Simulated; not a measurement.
# C4SOH8, PBE: a self-consistent calculation at fixed positions

Program: an electronic-structure code (development build), plane waves with its own PAW datasets. The system is an isolated atom, molecule or cluster in a periodic box.

## Input

Lengths are in Å, energies in eV and positions fractional. Keys for the starting density, mixing and convergence are left out.

```yaml
crystal:
  lattice:
    - [12.005184, 0.0, 0.0]
    - [0.0, 13.484919, 0.0]
    - [0.0, 0.0, 11.665917]
  atoms:
    - { symbol: C, position: [0.521657184, 0.377701794, 0.539884421] }
    - { symbol: C, position: [0.519445426, 0.452783404, 0.46172838] }
    - { symbol: S, position: [0.638695334, 0.536374538, 0.485279315] }
    - { symbol: O, position: [0.565633312, 0.647309446, 0.510027492] }
    - { symbol: C, position: [0.459781258, 0.615875363, 0.544429392] }
    - { symbol: C, position: [0.421726873, 0.52036815, 0.477988299] }
    - { symbol: H, position: [0.530883949, 0.389857856, 0.628161502] }
    - { symbol: H, position: [0.446314629, 0.321657768, 0.526880625] }
    - { symbol: H, position: [0.591811341, 0.32786123, 0.515722885] }
    - { symbol: H, position: [0.516366348, 0.433386529, 0.371812086] }
    - { symbol: H, position: [0.392596684, 0.678342232, 0.528876526] }
    - { symbol: H, position: [0.458750392, 0.602070133, 0.628187914] }
    - { symbol: H, position: [0.374562825, 0.543900542, 0.400015267] }
    - { symbol: H, position: [0.361304666, 0.484763002, 0.545663798] }
kpoints:
  mp_grid: { grid: [1, 1, 1], shift: [0.0, 0.0, 0.0] }
magnetization:
  spin_polarized: false
scf:
  occupations: { method: fixed }
  lower_state_search: "off"
hamiltonian:
  pseudopotentials: { kind: paw }
  xc: pbe
basis:
  ecutwfc: 420
```

## Result

- Free energy: -2598.7277 eV per cell, -185.6234 eV per atom (its zero depends on the PAW datasets)
- Valence electrons: 36
- k-points at the start of the run: 1
- Spin: not polarised

Electrons near each atom are the smooth valence density's integral over a sphere (radii in Å: C 1.06, S 1.32, O 0.95, H 0.66). The spheres may overlap, only waves up to 11 Å⁻¹ are summed, and the values aren't ionic charges.

| Atom | Electrons |
|---|---|
| C 1 | 4.83 |
| C 2 | 4.85 |
| S 3 | 5.66 |
| O 4 | 5.83 |
| C 5 | 4.83 |
| C 6 | 4.56 |
| H 7 | 0.92 |
| H 8 | 0.77 |
| H 9 | 0.86 |
| H 10 | 0.89 |
| H 11 | 0.78 |
| H 12 | 1.03 |
| H 13 | 0.85 |
| H 14 | 0.79 |

Long-wave Fourier components of the smooth valence density, as its integral over the cell times exp(-iG·r), in electrons:

| h k l | d, Å | Re | Im |
|---|---|---|---|
| 0 1 0 | 13.485 | -28.1 | 4.26 |
| 1 0 0 | 12.005 | -30.4 | 3.31 |
| 0 0 1 | 11.666 | -33.1 | 1.25 |
| 1 1 0 | 8.967 | 23.0 | -5.57 |
| 1 -1 0 | 8.967 | 23.9 | 0.70 |
| 0 1 1 | 8.823 | 25.3 | -4.37 |
| 0 1 -1 | 8.823 | 26.1 | -4.02 |
| 1 0 1 | 8.366 | 28.2 | -4.60 |
| 1 0 -1 | 8.366 | 27.7 | -1.86 |
| 1 1 1 | 7.109 | -20.6 | 6.17 |
| 1 1 -1 | 7.109 | -21.1 | 4.81 |
| 1 -1 1 | 7.109 | -22.6 | -0.69 |
| 1 -1 -1 | 7.109 | -21.4 | -0.84 |
| 0 2 0 | 6.742 | 11.0 | -5.43 |

This state isn't known to be the ground state.
